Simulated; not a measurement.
# CmO2, r2SCAN +U with spin-orbit coupling: a self-consistent calculation at fixed positions

Program: an electronic-structure code (development build), plane waves with its own PAW datasets. The cell is a known structure type with other elements put in, at an estimated volume, with no exact symmetry. It was generated, and needn't be a real material.

## Input

Lengths are in Å, energies in eV and positions fractional. Keys for the starting density, mixing and convergence are left out.

```yaml
crystal:
  lattice:
    - [0.0, 2.67622711, 2.67622711]
    - [2.67622711, 0.0, 2.67622711]
    - [2.67622711, 2.67622711, 0.0]
  atoms:
    - { symbol: Cm, position: [0.997025524, 0.015557064, 0.984258239] }
    - { symbol: O, position: [0.222178691, 0.261482088, 0.256243723] }
    - { symbol: O, position: [0.767894807, 0.723421503, 0.787605129] }
kpoints:
  mp_grid: { grid: [6, 6, 6], shift: [0.0, 0.0, 0.0] }
magnetization:
  noncollinear: true
  spin_orbit: true
scf:
  occupations: { method: fermi_dirac }
hamiltonian:
  pseudopotentials: { kind: paw_fr }
  xc: r2scan
  hubbard:
    projectors: all-electron-ortho-atomic
    sites: [{ species: Cm, l: f, u_eff: 2.04 }]
basis:
  ecutwfc: 500
```

## Result

- Free energy: -17311.5695 eV per cell, -5770.5232 eV per atom (its zero depends on the PAW datasets)
- Energy extrapolated to zero smearing: -17311.5694 eV per cell
- Valence electrons: 30
- k-points at the start of the run: 112
- Spin: spinor wavefunctions, with every site's spin moment under 0.01 μB

Electrons near each atom are the smooth valence density's integral over a sphere (radii in Å: Cm 1.40, O 0.95). The spheres may overlap, only waves up to 11 Å⁻¹ are summed, and the values aren't ionic charges.

| Atom | Electrons |
|---|---|
| Cm 1 | 15.43 |
| O 2 | 5.76 |
| O 3 | 5.77 |

Eigenvalues of the Hubbard occupation matrices (spin and orbital together):

- Cm 1 5f: 0.06 0.06 0.09 0.09 0.10 0.10 0.16 0.16 0.99 0.99 0.99 0.99 1.00 1.00

Long-wave Fourier components of the smooth valence density, as the integral over the cell of the density times exp(-iG·r), in electrons:

| h k l | d, Å | Re | Im |
|---|---|---|---|
| 0 0 1 | 3.090 | 10.6 | 0.83 |
| 0 1 0 | 3.090 | 8.63 | -1.00 |
| 1 0 0 | 3.090 | 11.1 | 0.22 |
| 1 1 1 | 3.090 | 8.64 | 0.26 |
| 0 1 1 | 2.676 | -0.05 | 0.77 |
| 1 0 1 | 2.676 | 0.14 | 1.86 |
| 1 1 0 | 2.676 | -0.08 | -1.33 |
| 0 1 -1 | 1.892 | 10.1 | 0.08 |
| 1 0 -1 | 1.892 | 10.3 | 0.56 |
| 1 1 2 | 1.892 | 10.1 | -0.51 |
| 1 2 1 | 1.892 | 10.4 | -0.44 |
| 1 -1 0 | 1.892 | 10.2 | 0.47 |
| 2 1 1 | 1.892 | 10.2 | 0.03 |
| 0 1 2 | 1.614 | 2.96 | 0.39 |

A later search on this cell and these settings reached a state 1099 meV per atom lower, so the state above isn't the ground state. An open f shell has many self-consistent states, and a run often ends in a higher one.
